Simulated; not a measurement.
# Hg2Cr2O6, r2SCAN: a self-consistent calculation at fixed positions

Program: an electronic-structure code (development build), plane waves with its own PAW datasets. The cell is a known structure type with other elements put in, at an estimated volume. It was generated, and needn't be a real material.

## Input

Lengths are in Å, energies in eV and positions fractional. Keys for the starting density, mixing and convergence are left out.

```yaml
crystal:
  lattice:
    - [2.74265591, 4.75041776, 0.0]
    - [-2.74265591, 4.75041776, 0.0]
    - [-2.74265591, 1.58346888, 4.54685967]
  atoms:
    - { symbol: Hg, position: [0.0006, 0.9988, 0.0018] }
    - { symbol: Hg, position: [0.5006, 0.9988, 0.5018] }
    - { symbol: Cr, position: [0.2207, 0.5586, 0.6621] }
    - { symbol: Cr, position: [0.7207, 0.5586, 0.1621] }
    - { symbol: O, position: [0.4017, 0.6623, 0.8638] }
    - { symbol: O, position: [0.936, 0.5379, 0.8638] }
    - { symbol: O, position: [0.5261, 0.0722, 0.8638] }
    - { symbol: O, position: [0.436, 0.6623, 0.3638] }
    - { symbol: O, position: [0.0261, 0.5379, 0.3638] }
    - { symbol: O, position: [0.9017, 0.0722, 0.3638] }
kpoints:
  mp_grid: { grid: [4, 5, 4], shift: [0.0, 0.5, 0.5] }
magnetization:
  spin_polarized: false
scf:
  occupations: { method: fermi_dirac }
  lower_state_search: "off"
hamiltonian:
  pseudopotentials: { kind: paw }
  xc: r2scan
basis:
  ecutwfc: 500
```

## Result

- Free energy: -37826.0781 eV per cell, -3782.6078 eV per atom (its zero depends on the PAW datasets)
- Energy extrapolated to zero smearing: -37825.8985 eV per cell
- Valence electrons: 104
- k-points at the start of the run: 40
- Spin: not polarised

Electrons near each atom are the smooth valence density's integral over a sphere (radii in Å: Hg 1.40, Cr 1.40, O 0.95). The spheres may overlap, only waves up to 11 Å⁻¹ are summed, and the values aren't ionic charges.

| Atom | Electrons |
|---|---|
| Hg 1 | 18.48 |
| Hg 2 | 18.48 |
| Cr 3 | 13.94 |
| Cr 4 | 13.94 |
| O 5 | 5.65 |
| O 6 | 5.65 |
| O 7 | 5.65 |
| O 8 | 5.65 |
| O 9 | 5.65 |
| O 10 | 5.65 |

Long-wave Fourier components of the smooth valence density, as its integral over the cell times exp(-iG·r), in electrons:

| h k l | d, Å | Re | Im |
|---|---|---|---|
| 0 1 0 | 3.898 | 3.86 | 14.4 |
| 1 0 -1 | 3.898 | 3.86 | 14.4 |
| 1 1 1 | 3.898 | 3.86 | -14.4 |
| 0 1 2 | 2.770 | 31.5 | 5.53 |
| 1 0 1 | 2.770 | 31.5 | 5.53 |
| 1 1 -1 | 2.770 | 31.5 | -5.53 |
| 1 2 1 | 2.743 | 31.0 | 0.00 |
| 1 -1 -1 | 2.743 | 31.0 | 0.00 |
| 2 1 0 | 2.743 | 31.0 | 0.00 |
| 1 2 0 | 2.349 | 8.03 | 6.93 |
| 1 2 2 | 2.349 | -8.03 | 6.93 |
| 1 -1 0 | 2.349 | -8.03 | 6.93 |
| 1 -1 -2 | 2.349 | 8.03 | 6.93 |
| 2 1 1 | 2.349 | 8.03 | -6.93 |

This state isn't known to be the ground state.
